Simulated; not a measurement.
# Lu2Si2O7, PBE: a self-consistent calculation at fixed positions

Program: an electronic-structure code (development build), plane waves with its own PAW datasets. The cell is strained, with displaced atoms. It was generated, and needn't be a real material.

## Input

Lengths are in Å, energies in eV and positions fractional. Keys for the starting density, mixing and convergence are left out.

```yaml
crystal:
  lattice:
    - [3.38811, 4.486073, -0.134756]
    - [3.476598, -4.553798, 0.024057]
    - [1.06904, 0.073038, -4.614493]
  atoms:
    - { symbol: Lu, position: [0.300177, 0.683972, 0.992828] }
    - { symbol: Lu, position: [0.690441, 0.305918, 0.015349] }
    - { symbol: Si, position: [0.207087, 0.221553, 0.604859] }
    - { symbol: Si, position: [0.783959, 0.775442, 0.426487] }
    - { symbol: O, position: [0.998793, 0.988549, 0.499681] }
    - { symbol: O, position: [0.375258, 0.378231, 0.301712] }
    - { symbol: O, position: [0.616477, 0.617606, 0.69872] }
    - { symbol: O, position: [0.388292, 0.083981, 0.775767] }
    - { symbol: O, position: [0.906164, 0.614696, 0.209633] }
    - { symbol: O, position: [0.605089, 0.890981, 0.229055] }
    - { symbol: O, position: [0.096184, 0.372846, 0.798274] }
kpoints:
  mp_grid: { grid: [4, 4, 4], shift: [0.5, 0.5, 0.0] }
magnetization:
  spin_polarized: false
scf:
  occupations: { method: fermi_dirac }
  lower_state_search: "off"
hamiltonian:
  pseudopotentials: { kind: paw }
  xc: pbe
basis:
  ecutwfc: 420
```

## Result

- Free energy: -34724.8702 eV per cell, -3156.8064 eV per atom (its zero depends on the PAW datasets)
- Energy extrapolated to zero smearing: -34724.8702 eV per cell
- Valence electrons: 100
- k-points at the start of the run: 32
- Spin: not polarised

Electrons near each atom are the smooth valence density's integral over a sphere (radii in Å: Lu 1.40, Si 1.40, O 0.95). The spheres may overlap, only waves up to 11 Å⁻¹ are summed, and the values aren't ionic charges.

| Atom | Electrons |
|---|---|
| Lu 1 | 22.97 |
| Lu 2 | 22.89 |
| Si 3 | 7.42 |
| Si 4 | 7.84 |
| O 5 | 5.95 |
| O 6 | 5.90 |
| O 7 | 5.99 |
| O 8 | 5.79 |
| O 9 | 5.87 |
| O 10 | 5.79 |
| O 11 | 5.97 |

Long-wave Fourier components of the smooth valence density, as the integral over the cell of the density times exp(-iG·r), in electrons:

| h k l | d, Å | Re | Im |
|---|---|---|---|
| 0 1 0 | 5.433 | -16.8 | 0.25 |
| 1 0 0 | 5.292 | -15.5 | -0.82 |
| 0 0 1 | 4.594 | 33.4 | -0.88 |
| 1 -1 0 | 4.517 | -15.6 | 0.22 |
| 1 0 1 | 3.906 | -5.79 | -0.52 |
| 0 1 1 | 3.858 | -13.4 | -0.12 |
| 1 1 0 | 3.330 | 20.1 | 1.28 |
| 1 -1 1 | 3.281 | -39.2 | 1.29 |
| 0 1 -1 | 3.239 | -21.2 | -1.93 |
| 1 -1 -1 | 3.164 | -35.1 | -0.30 |
| 1 0 -1 | 3.152 | -21.9 | -1.08 |
| 1 1 1 | 3.073 | 38.8 | 0.99 |
| 1 -2 0 | 2.773 | 25.7 | -1.61 |
| 0 2 0 | 2.716 | -16.3 | -0.36 |

This state isn't known to be the ground state.
